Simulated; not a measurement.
# VF3K, r2SCANh: a self-consistent calculation at fixed positions

Program: an electronic-structure code (development build), plane waves with its own PAW datasets. The cell is strained, with displaced atoms. It was generated, and needn't be a real material.

## Input

Lengths are in Å, energies in eV and positions fractional. Keys for the starting density, mixing and convergence are left out.

```yaml
crystal:
  lattice:
    - [4.09668, 0.049762, 0.013949]
    - [0.049762, 4.168536, -0.011608]
    - [0.013949, -0.011608, 4.262592]
  atoms:
    - { symbol: V, position: [0.507632, 0.524809, 0.512229], spin: 2.0 }
    - { symbol: F, position: [0.5093, 0.473148, 0.998902] }
    - { symbol: F, position: [0.966211, 0.532079, 0.542846] }
    - { symbol: F, position: [0.483223, 0.975266, 0.515776] }
    - { symbol: K, position: [0.022915, 0.020519, 0.003163] }
kpoints:
  mp_grid: { grid: [3, 3, 3], shift: [0, 0, 0] }
magnetization:
  spin_polarized: true
scf:
  occupations: { method: fermi_dirac, width: 0.0251 }
hamiltonian:
  pseudopotentials: { kind: paw }
  xc: r2scanh
basis:
  ecutwfc: 500
```

## Result

The hybrid ran on the mesh above. Its free energy and density were then corrected to a 5×4×4 mesh, by adding the change that an r2SCAN run showed between the two meshes.

- Free energy: -6894.1905 eV per cell, -1378.8381 eV per atom (its zero depends on the PAW datasets)
- Valence electrons: 43
- k-points at the start of the run: 14
- Spin: collinear
- Total spin moment of the cell: about 3.0 μB

Electrons near each atom are the smooth valence density's integral over a sphere (radii in Å: V 1.40, F 0.96, K 1.40). The spheres may overlap, only waves up to 11 Å⁻¹ are summed, and the values aren't ionic charges. The spin moments are the program's own, from other spheres that don't overlap.

| Atom | Electrons | Spin moment, μB |
|---|---|---|
| V 1 | 12.52 | 2.09 |
| F 2 | 6.76 | 0.02 |
| F 3 | 6.80 | 0.04 |
| F 4 | 6.80 | 0.04 |
| K 5 | 7.82 | 0.00 |

Long-wave Fourier components of the smooth valence density, as its integral over the cell times exp(-iG·r), in electrons:

| h k l | d, Å | Re | Im |
|---|---|---|---|
| 0 0 1 | 4.263 | -9.65 | 3.01 |
| 0 1 0 | 4.168 | -9.69 | 1.91 |
| 1 0 0 | 4.096 | -10.0 | 0.59 |
| 0 1 -1 | 2.988 | 8.05 | -3.14 |
| 0 1 1 | 2.972 | 7.03 | -6.47 |
| 1 0 1 | 2.963 | 7.69 | -1.22 |
| 1 1 0 | 2.957 | 7.58 | -3.92 |
| 1 0 -1 | 2.943 | 8.23 | -1.46 |
| 1 -1 0 | 2.887 | 7.90 | -2.34 |
| 1 1 1 | 2.431 | 11.2 | 0.97 |
| 1 1 -1 | 2.429 | 10.7 | 3.48 |
| 1 -1 1 | 2.400 | 11.0 | -1.43 |
| 1 -1 -1 | 2.381 | 10.0 | 0.85 |
| 0 0 2 | 2.131 | 21.7 | -4.07 |

This state isn't known to be the ground state. A hybrid can settle in a wrong state on a partly filled d or f shell, so these values are doubtful.
